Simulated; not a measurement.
# Bi4La2Au2, a composed functional: a self-consistent calculation at fixed positions

Program: an electronic-structure code (development build), plane waves with its own PAW datasets. The cell is a known structure type with other elements put in, at an estimated volume, with no exact symmetry. It was generated, and needn't be a real material.

## Input

Lengths are in Å, energies in eV and positions fractional. Keys for the starting density, mixing and convergence are left out.

```yaml
crystal:
  lattice:
    - [4.69880488, -0.01913035, -0.0215965]
    - [-0.01913035, 4.65409816, 0.05764233]
    - [-0.04641499, 0.12388881, 9.7392407]
  atoms:
    - { symbol: Bi, position: [0.259826, 0.249811, 0.831621] }
    - { symbol: Bi, position: [0.769027, 0.761842, 0.176867] }
    - { symbol: La, position: [0.752206, 0.756406, 0.763041] }
    - { symbol: La, position: [0.240936, 0.255992, 0.232471] }
    - { symbol: Bi, position: [0.743277, 0.249679, 0.481443] }
    - { symbol: Bi, position: [0.25242, 0.750365, 0.502678] }
    - { symbol: Au, position: [0.728378, 0.24993, 0.015029] }
    - { symbol: Au, position: [0.223259, 0.773386, 0.994331] }
kpoints:
  mp_grid: { grid: [3, 3, 1], shift: [0, 0, 0] }
magnetization:
  spin_polarized: false
scf:
  occupations: { method: fermi_dirac }
hamiltonian:
  pseudopotentials: { kind: paw }
  xc:
    exchange: pbe
    correlation: pbe
    exx: { coeff: 0.138, omega: 0.288 }
basis:
  ecutwfc: 420
```

## Result

The hybrid ran on the mesh above. Its free energy and density were then corrected to a 4×4×2 mesh, by adding the change that a PBE run showed between the two meshes.

- Free energy: -88406.3856 eV per cell, -11050.7982 eV per atom (its zero depends on the PAW datasets)
- Valence electrons: 120
- k-points at the start of the run: 5
- Spin: not polarised

Electrons near each atom are the smooth valence density's integral over a sphere (radii in Å: Bi 1.40, La 1.40, Au 1.40). The spheres may overlap, only waves up to 11 Å⁻¹ are summed, and the values aren't ionic charges.

| Atom | Electrons |
|---|---|
| Bi 1 | 12.99 |
| Bi 2 | 12.99 |
| La 3 | 8.18 |
| La 4 | 8.23 |
| Bi 5 | 12.87 |
| Bi 6 | 12.86 |
| Au 7 | 17.97 |
| Au 8 | 17.98 |

Long-wave Fourier components of the smooth valence density, as its integral over the cell times exp(-iG·r), in electrons:

| h k l | d, Å | Re | Im |
|---|---|---|---|
| 0 0 1 | 9.737 | 23.1 | -2.78 |
| 0 0 2 | 4.868 | 26.7 | 0.71 |
| 1 0 0 | 4.699 | 0.99 | -0.02 |
| 0 1 0 | 4.653 | 3.16 | -0.24 |
| 1 0 -1 | 4.247 | -8.09 | 1.05 |
| 0 1 1 | 4.240 | 5.35 | -0.99 |
| 1 0 1 | 4.216 | 10.8 | -2.24 |
| 0 1 -1 | 4.158 | -0.50 | -0.71 |
| 0 1 2 | 3.407 | 13.4 | -0.83 |
| 1 0 -2 | 3.397 | -14.5 | -0.22 |
| 1 0 2 | 3.365 | 12.9 | -2.10 |
| 0 1 -2 | 3.322 | -10.1 | -0.19 |
| 1 -1 0 | 3.319 | -15.6 | -6.31 |
| 1 1 0 | 3.293 | 16.3 | 4.59 |

This state isn't known to be the ground state.
